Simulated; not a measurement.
# Bi2I2Br2S4, PBE: a self-consistent calculation at fixed positions

Program: an electronic-structure code (development build), plane waves with its own PAW datasets. The cell is a known structure type with other elements put in, at an estimated volume. It was generated, and needn't be a real material.

## Input

Lengths are in Å, energies in eV and positions fractional. Keys for the starting density, mixing and convergence are left out.

```yaml
crystal:
  lattice:
    - [0.0, 4.26052, 0.0]
    - [6.890424, -2.13026, 0.0]
    - [0.190056, 0.0, -10.175899]
  atoms:
    - { symbol: Bi, position: [0.28313, 0.56626, 0.30409] }
    - { symbol: Bi, position: [0.71687, 0.43374, 0.69591] }
    - { symbol: I, position: [0.0, 0.0, 0.5] }
    - { symbol: I, position: [0.0, 0.0, 0.0] }
    - { symbol: Br, position: [0.63792, 0.27584, 0.0724] }
    - { symbol: Br, position: [0.36208, 0.72416, 0.9276] }
    - { symbol: S, position: [0.9196, 0.8392, 0.2559] }
    - { symbol: S, position: [0.0804, 0.1608, 0.7441] }
    - { symbol: S, position: [0.3567, 0.7134, 0.5534] }
    - { symbol: S, position: [0.6433, 0.2866, 0.4466] }
kpoints:
  mp_grid: { grid: [5, 3, 2], shift: [0.5, 0.5, 0.5] }
magnetization:
  spin_polarized: false
scf:
  occupations: { method: fermi_dirac }
  lower_state_search: "off"
hamiltonian:
  pseudopotentials: { kind: paw }
  xc: pbe
total_charge: -1
basis:
  ecutwfc: 420
```

## Result

- Free energy: -48985.3208 eV per cell, -4898.5321 eV per atom (its zero depends on the PAW datasets)
- Energy extrapolated to zero smearing: -48985.1907 eV per cell
- Valence electrons: 103
- k-points at the start of the run: 15
- Spin: not polarised

Electrons near each atom are the smooth valence density's integral over a sphere (radii in Å: Bi 1.40, I 1.40, Br 1.40, S 1.32). The spheres may overlap, only waves up to 11 Å⁻¹ are summed, and the values aren't ionic charges.

| Atom | Electrons |
|---|---|
| Bi 1 | 12.58 |
| Bi 2 | 12.58 |
| I 3 | 14.99 |
| I 4 | 15.00 |
| Br 5 | 6.03 |
| Br 6 | 6.03 |
| S 7 | 5.18 |
| S 8 | 5.18 |
| S 9 | 5.14 |
| S 10 | 5.14 |

Long-wave Fourier components of the smooth valence density, as its integral over the cell times exp(-iG·r), in electrons:

| h k l | d, Å | Re | Im |
|---|---|---|---|
| 0 0 1 | 10.176 | -8.58 | 0.00 |
| 0 1 0 | 6.889 | 7.80 | 0.00 |
| 0 1 1 | 5.755 | 17.1 | 0.00 |
| 0 1 -1 | 5.656 | -1.75 | 0.00 |
| 0 0 2 | 5.088 | 14.3 | 0.00 |
| 0 1 2 | 4.130 | 25.2 | 0.00 |
| 1 0 0 | 4.070 | 16.9 | 0.00 |
| 1 -1 0 | 4.070 | 16.9 | 0.00 |
| 0 1 -2 | 4.057 | 40.5 | 0.00 |
| 1 0 1 | 3.787 | -9.05 | 0.00 |
| 1 -1 -1 | 3.787 | -9.05 | 0.00 |
| 1 0 -1 | 3.772 | 10.2 | 0.00 |
| 1 -1 1 | 3.772 | 10.2 | 0.00 |
| 0 2 0 | 3.445 | 19.1 | 0.00 |

This state isn't known to be the ground state.
